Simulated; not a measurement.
# Sb3CuZr2, HSE06: a self-consistent calculation at fixed positions

Program: an electronic-structure code (development build), plane waves with its own PAW datasets. The cell is a known structure type with other elements put in, then strained and with its atoms displaced. It was generated, and needn't be a real material.

## Input

Lengths are in Å, energies in eV and positions fractional. Keys for the starting density, mixing and convergence are left out.

```yaml
crystal:
  lattice:
    - [3.861003, 0.008539, -0.000669]
    - [0.008539, 3.933808, 0.002188]
    - [-0.001466, 0.004796, 8.454563]
  atoms:
    - { symbol: Sb, position: [0.52509, 0.496381, 0.998323], spin: 0.0 }
    - { symbol: Cu, position: [0.011496, 0.011507, 0.009938], spin: 1.0 }
    - { symbol: Zr, position: [0.003771, 0.492796, 0.747045], spin: 0.0 }
    - { symbol: Zr, position: [0.496468, 0.9826, 0.261024], spin: 0.0 }
    - { symbol: Sb, position: [0.999857, 0.496238, 0.382639], spin: 0.0 }
    - { symbol: Sb, position: [0.48975, 0.014859, 0.617888], spin: 0.0 }
kpoints:
  mp_grid: { grid: [3, 3, 1], shift: [0, 0, 0] }
magnetization:
  spin_polarized: true
scf:
  occupations: { method: gaussian, width: 0.0253 }
hamiltonian:
  pseudopotentials: { kind: paw }
  xc: hse06
basis:
  ecutwfc: 420
```

## Result

The hybrid ran on the mesh above. Its free energy and density were then corrected to a 5×5×2 mesh, by adding the change that a PBE run showed between the two meshes.

- Free energy: -34465.8077 eV per cell, -5744.3013 eV per atom (its zero depends on the PAW datasets)
- Valence electrons: 88
- k-points at the start of the run: 5
- Spin: collinear
- Total spin moment of the cell: about 0.0 μB

Electrons near each atom are the smooth valence density's integral over a sphere (radii in Å: Sb 1.40, Cu 1.40, Zr 1.40). The spheres may overlap, only waves up to 11 Å⁻¹ are summed, and the values aren't ionic charges. The spin moments are the program's own, from other spheres that don't overlap.

| Atom | Electrons | Spin moment, μB |
|---|---|---|
| Sb 1 | 13.33 | 0.07 |
| Cu 2 | 18.59 | 0.13 |
| Zr 3 | 10.03 | 0.11 |
| Zr 4 | 10.01 | 0.07 |
| Sb 5 | 13.26 | -0.01 |
| Sb 6 | 13.26 | -0.01 |

Long-wave Fourier components of the smooth valence density, as its integral over the cell times exp(-iG·r), in electrons:

| h k l | d, Å | Re | Im |
|---|---|---|---|
| 0 0 1 | 8.455 | 10.6 | -0.94 |
| 0 0 2 | 4.227 | 13.5 | -1.01 |
| 0 1 0 | 3.934 | 5.18 | -2.18 |
| 1 0 0 | 3.861 | 5.42 | -0.50 |
| 0 1 1 | 3.568 | 6.62 | -1.98 |
| 0 1 -1 | 3.565 | 3.62 | 0.89 |
| 1 0 -1 | 3.513 | 5.53 | 1.71 |
| 1 0 1 | 3.512 | 6.26 | 0.18 |
| 0 1 2 | 2.881 | 4.84 | -19.7 |
| 0 1 -2 | 2.878 | 6.49 | 16.4 |
| 1 0 -2 | 2.851 | 6.48 | -13.5 |
| 1 0 2 | 2.850 | 5.03 | 14.5 |
| 0 0 3 | 2.818 | 34.0 | -2.56 |
| 1 1 0 | 2.762 | -4.88 | -3.94 |

This state isn't known to be the ground state.
